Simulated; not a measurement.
# Sn4Ho2, PBE: a self-consistent calculation at fixed positions

Program: an electronic-structure code (development build), plane waves with its own PAW datasets. The cell is a known structure type with other elements put in, at an estimated volume. It was generated, and needn't be a real material.

## Input

Lengths are in Å, energies in eV and positions fractional. Keys for the starting density, mixing and convergence are left out.

```yaml
crystal:
  lattice:
    - [2.26961757, 3.9310976, 0.0]
    - [-2.26961855, 3.9310976, 4.3235956]
    - [4.53923612, 0.0, 4.3235956]
  atoms:
    - { symbol: Sn, position: [0.25, 0.4167, 0.0833] }
    - { symbol: Sn, position: [0.75, 0.9167, 0.5833] }
    - { symbol: Sn, position: [0.24995, 0.08335, 0.41665] }
    - { symbol: Sn, position: [0.74995, 0.58335, 0.91665] }
    - { symbol: Ho, position: [0.0, 0.0, 0.0] }
    - { symbol: Ho, position: [0.5, 0.5, 0.5] }
kpoints:
  mp_grid: { grid: [5, 3, 3], shift: [0.5, 0.0, 0.0] }
magnetization:
  spin_polarized: false
scf:
  occupations: { method: fermi_dirac }
hamiltonian:
  pseudopotentials: { kind: paw }
  xc: pbe
basis:
  ecutwfc: 420
```

## Result

- Free energy: -46731.6968 eV per cell, -7788.6161 eV per atom (its zero depends on the PAW datasets)
- Energy extrapolated to zero smearing: -46731.0312 eV per cell
- Valence electrons: 98
- k-points at the start of the run: 23
- Spin: not polarised

Electrons near each atom are the smooth valence density's integral over a sphere (radii in Å: Sn 1.40, Ho 1.40). The spheres may overlap, only waves up to 11 Å⁻¹ are summed, and the values aren't ionic charges.

| Atom | Electrons |
|---|---|
| Sn 1 | 12.53 |
| Sn 2 | 12.53 |
| Sn 3 | 12.53 |
| Sn 4 | 12.53 |
| Ho 5 | 18.93 |
| Ho 6 | 18.93 |

Long-wave Fourier components of the smooth valence density, as its integral over the cell times exp(-iG·r), in electrons:

| h k l | d, Å | Re | Im |
|---|---|---|---|
| 0 1 1 | 4.324 | -8.75 | 0.00 |
| 1 1 0 | 3.931 | 11.7 | 0.00 |
| 0 1 -1 | 3.931 | 11.7 | 0.01 |
| 1 0 1 | 3.931 | 11.7 | -0.01 |
| 1 0 -1 | 2.909 | 42.4 | 0.00 |
| 1 2 1 | 2.909 | 42.4 | 0.00 |
| 0 0 2 | 2.909 | 42.4 | 0.00 |
| 0 2 0 | 2.909 | 42.4 | 0.00 |
| 1 1 2 | 2.909 | 42.4 | 0.00 |
| 1 -1 0 | 2.909 | 42.4 | 0.00 |
| 1 2 -1 | 2.270 | 46.2 | -0.01 |
| 2 1 1 | 2.270 | 46.2 | 0.01 |
| 1 -1 2 | 2.270 | 46.2 | 0.02 |
| 0 2 2 | 2.162 | 43.6 | 0.00 |

This state isn't known to be the ground state.
